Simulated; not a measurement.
# Cu2O6V2, PBEsol: a self-consistent calculation at fixed positions

Program: an electronic-structure code (development build), plane waves with its own PAW datasets. The cell is strained, with displaced atoms. It was generated, and needn't be a real material.

## Input

Lengths are in Å, energies in eV and positions fractional. Keys for the starting density, mixing and convergence are left out.

```yaml
crystal:
  lattice:
    - [2.508913, 4.311255, -0.007895]
    - [-2.524705, 4.320372, -0.038082]
    - [0.033803, -2.902304, 4.709364]
  atoms:
    - { symbol: Cu, position: [0.134574, 0.140772, 0.428592] }
    - { symbol: Cu, position: [0.860991, 0.855576, 0.571881] }
    - { symbol: O, position: [0.437135, 0.723071, 0.228344] }
    - { symbol: O, position: [0.061762, 0.448684, 0.225689] }
    - { symbol: O, position: [0.714969, 0.061891, 0.226997] }
    - { symbol: O, position: [0.539162, 0.278759, 0.753351] }
    - { symbol: O, position: [0.912856, 0.567478, 0.768717] }
    - { symbol: O, position: [0.277118, 0.929428, 0.778198] }
    - { symbol: V, position: [0.34798, 0.350809, 0.061351] }
    - { symbol: V, position: [0.634504, 0.670328, 0.939612] }
kpoints:
  mp_grid: { grid: [4, 4, 4], shift: [0.5, 0.5, 0.0] }
magnetization:
  spin_polarized: false
scf:
  occupations: { method: fermi_dirac, width: 0.0446 }
  lower_state_search: "off"
hamiltonian:
  pseudopotentials: { kind: paw }
  xc: pbesol
basis:
  ecutwfc: 420
```

## Result

- Free energy: -22315.2000 eV per cell, -2231.5200 eV per atom (its zero depends on the PAW datasets)
- Energy extrapolated to zero smearing: -22315.1997 eV per cell
- Valence electrons: 100
- k-points at the start of the run: 32
- Spin: not polarised

Electrons near each atom are the smooth valence density's integral over a sphere (radii in Å: Cu 1.40, O 0.95, V 1.40). The spheres may overlap, only waves up to 11 Å⁻¹ are summed, and the values aren't ionic charges.

| Atom | Electrons |
|---|---|
| Cu 1 | 18.61 |
| Cu 2 | 18.67 |
| O 3 | 5.67 |
| O 4 | 5.68 |
| O 5 | 5.70 |
| O 6 | 5.64 |
| O 7 | 5.68 |
| O 8 | 5.73 |
| V 9 | 13.50 |
| V 10 | 13.80 |

Long-wave Fourier components of the smooth valence density, as its integral over the cell times exp(-iG·r), in electrons:

| h k l | d, Å | Re | Im |
|---|---|---|---|
| 0 0 1 | 4.694 | -6.91 | 0.04 |
| 1 0 0 | 4.154 | 6.36 | -0.42 |
| 0 1 0 | 4.142 | 7.76 | 1.67 |
| 1 1 -1 | 4.138 | 3.91 | 0.05 |
| 0 1 -1 | 3.730 | -12.5 | 0.84 |
| 1 0 -1 | 3.687 | -15.2 | -0.41 |
| 1 1 0 | 3.662 | -14.7 | 0.10 |
| 1 1 -2 | 2.742 | -37.5 | -0.92 |
| 1 0 1 | 2.741 | -37.0 | -1.64 |
| 0 1 1 | 2.717 | -35.4 | 1.15 |
| 1 -1 0 | 2.517 | 29.9 | 1.05 |
| 1 2 -1 | 2.502 | 29.7 | -0.55 |
| 2 1 -1 | 2.494 | 28.4 | 0.66 |
| 0 1 -2 | 2.382 | -1.04 | -1.24 |

This state isn't known to be the ground state.
